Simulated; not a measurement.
# ScO2Cu, LDA: a self-consistent calculation at fixed positions

Program: an electronic-structure code (development build), plane waves with its own PAW datasets. The cell is strained, with displaced atoms. It was generated, and needn't be a real material.

## Input

Lengths are in Å, energies in eV and positions fractional. Keys for the starting density, mixing and convergence are left out.

```yaml
crystal:
  lattice:
    - [1.621421, 2.812695, -0.004422]
    - [-1.628048, 2.816521, 0.002666]
    - [-1.638397, 0.938316, 5.766369]
  atoms:
    - { symbol: Sc, position: [0.530511, 0.9525, 0.517692] }
    - { symbol: O, position: [0.100975, 0.785805, 0.320449] }
    - { symbol: O, position: [0.904275, 0.210837, 0.688419] }
    - { symbol: Cu, position: [0.018708, 0.988799, 0.005219], spin: 1, spin_axis: [1.0, 0.0, 0.0] }
kpoints:
  mp_grid: { grid: [6, 7, 3], shift: [0.0, 0.5, 0.0] }
magnetization:
  noncollinear: true
  spin_orbit: false
  spin_spiral: { q: [0.014, -0.262, 0.365] }
scf:
  occupations: { method: fermi_dirac }
hamiltonian:
  pseudopotentials: { kind: paw }
  xc: lda
basis:
  ecutwfc: 420
```

## Result

- Free energy: -9759.7245 eV per cell, -2439.9311 eV per atom (its zero depends on the PAW datasets)
- Energy extrapolated to zero smearing: -9759.7245 eV per cell
- Valence electrons: 42
- k-points at the start of the run: 64
- Spin: spinor wavefunctions, with every site's spin moment under 0.01 μB

Electrons near each atom are the smooth valence density's integral over a sphere (radii in Å: Sc 1.40, O 0.95, Cu 1.40). The spheres may overlap, only waves up to 11 Å⁻¹ are summed, and the values aren't ionic charges.

| Atom | Electrons |
|---|---|
| Sc 1 | 9.91 |
| O 2 | 5.70 |
| O 3 | 5.74 |
| Cu 4 | 19.05 |

Long-wave Fourier components of the smooth valence density, as its integral over the cell times exp(-iG·r), in electrons:

| h k l | d, Å | Re | Im |
|---|---|---|---|
| 0 0 1 | 5.763 | 3.93 | 0.53 |
| 0 0 2 | 2.881 | 14.4 | -1.95 |
| 0 1 1 | 2.782 | 15.0 | -0.69 |
| 1 1 0 | 2.778 | 14.5 | -1.34 |
| 1 0 0 | 2.773 | 15.1 | -0.62 |
| 1 0 -1 | 2.677 | 21.0 | -1.61 |
| 1 1 1 | 2.676 | 21.8 | -1.19 |
| 0 1 0 | 2.676 | 21.0 | 2.64 |
| 0 1 2 | 2.364 | 11.3 | 0.76 |
| 1 1 -1 | 2.359 | 11.0 | 0.75 |
| 1 0 1 | 2.352 | 11.1 | -3.12 |
| 1 0 -2 | 2.186 | 0.96 | -1.05 |
| 1 1 2 | 2.182 | 0.81 | -0.41 |
| 0 1 -1 | 2.180 | 1.26 | -0.82 |

This state isn't known to be the ground state.
